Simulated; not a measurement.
# NdBi2O4Br, PBE: a self-consistent calculation at fixed positions

Program: an electronic-structure code (development build), plane waves with its own PAW datasets. The cell is strained, with displaced atoms. It was generated, and needn't be a real material.

## Input

Lengths are in Å, energies in eV and positions fractional. Keys for the starting density, mixing and convergence are left out.

```yaml
crystal:
  lattice:
    - [3.78087, -0.085576, 0.025079]
    - [-0.085576, 4.000943, 0.035802]
    - [0.058868, 0.084038, 9.355941]
  atoms:
    - { symbol: Nd, position: [0.994309, 0.011448, 0.991616] }
    - { symbol: Bi, position: [0.499142, 0.510071, 0.733271] }
    - { symbol: Bi, position: [0.500765, 0.520669, 0.276691] }
    - { symbol: O, position: [0.464825, 0.973492, 0.833927] }
    - { symbol: O, position: [0.003756, 0.471615, 0.846328] }
    - { symbol: O, position: [0.481731, 0.020717, 0.158542] }
    - { symbol: O, position: [0.96892, 0.462721, 0.171845] }
    - { symbol: Br, position: [0.003156, 0.977133, 0.503266] }
kpoints:
  mp_grid: { grid: [5, 5, 2], shift: [0.0, 0.5, 0.0] }
magnetization:
  spin_polarized: false
scf:
  occupations: { method: fermi_dirac }
  lower_state_search: "off"
hamiltonian:
  pseudopotentials: { kind: paw }
  xc: pbe
basis:
  ecutwfc: 420
```

## Result

- Free energy: -37179.8211 eV per cell, -4647.4776 eV per atom (its zero depends on the PAW datasets)
- Energy extrapolated to zero smearing: -37179.5160 eV per cell
- Valence electrons: 75
- k-points at the start of the run: 26
- Spin: not polarised

Electrons near each atom are the smooth valence density's integral over a sphere (radii in Å: Nd 1.40, Bi 1.40, O 0.95, Br 1.40). The spheres may overlap, only waves up to 11 Å⁻¹ are summed, and the values aren't ionic charges.

| Atom | Electrons |
|---|---|
| Nd 1 | 11.58 |
| Bi 2 | 12.85 |
| Bi 3 | 12.82 |
| O 4 | 5.73 |
| O 5 | 5.75 |
| O 6 | 5.66 |
| O 7 | 5.72 |
| Br 8 | 6.07 |

Long-wave Fourier components of the smooth valence density, as its integral over the cell times exp(-iG·r), in electrons:

| h k l | d, Å | Re | Im |
|---|---|---|---|
| 0 0 1 | 9.354 | 14.7 | 0.67 |
| 0 0 2 | 4.677 | -16.2 | 2.43 |
| 0 1 0 | 3.998 | -6.62 | -0.04 |
| 1 0 0 | 3.778 | -6.63 | -0.63 |
| 0 1 1 | 3.700 | 6.13 | -1.69 |
| 0 1 -1 | 3.652 | 7.91 | -3.12 |
| 1 0 1 | 3.520 | 8.17 | 0.03 |
| 1 0 -1 | 3.487 | 5.25 | -0.23 |
| 0 0 3 | 3.118 | -8.12 | 1.59 |
| 0 1 2 | 3.067 | 23.4 | -1.85 |
| 0 1 -2 | 3.012 | 25.9 | 0.36 |
| 1 0 2 | 2.958 | 25.2 | 0.87 |
| 1 0 -2 | 2.920 | 22.4 | 0.03 |
| 1 -1 0 | 2.808 | 5.85 | 1.41 |

This state isn't known to be the ground state.
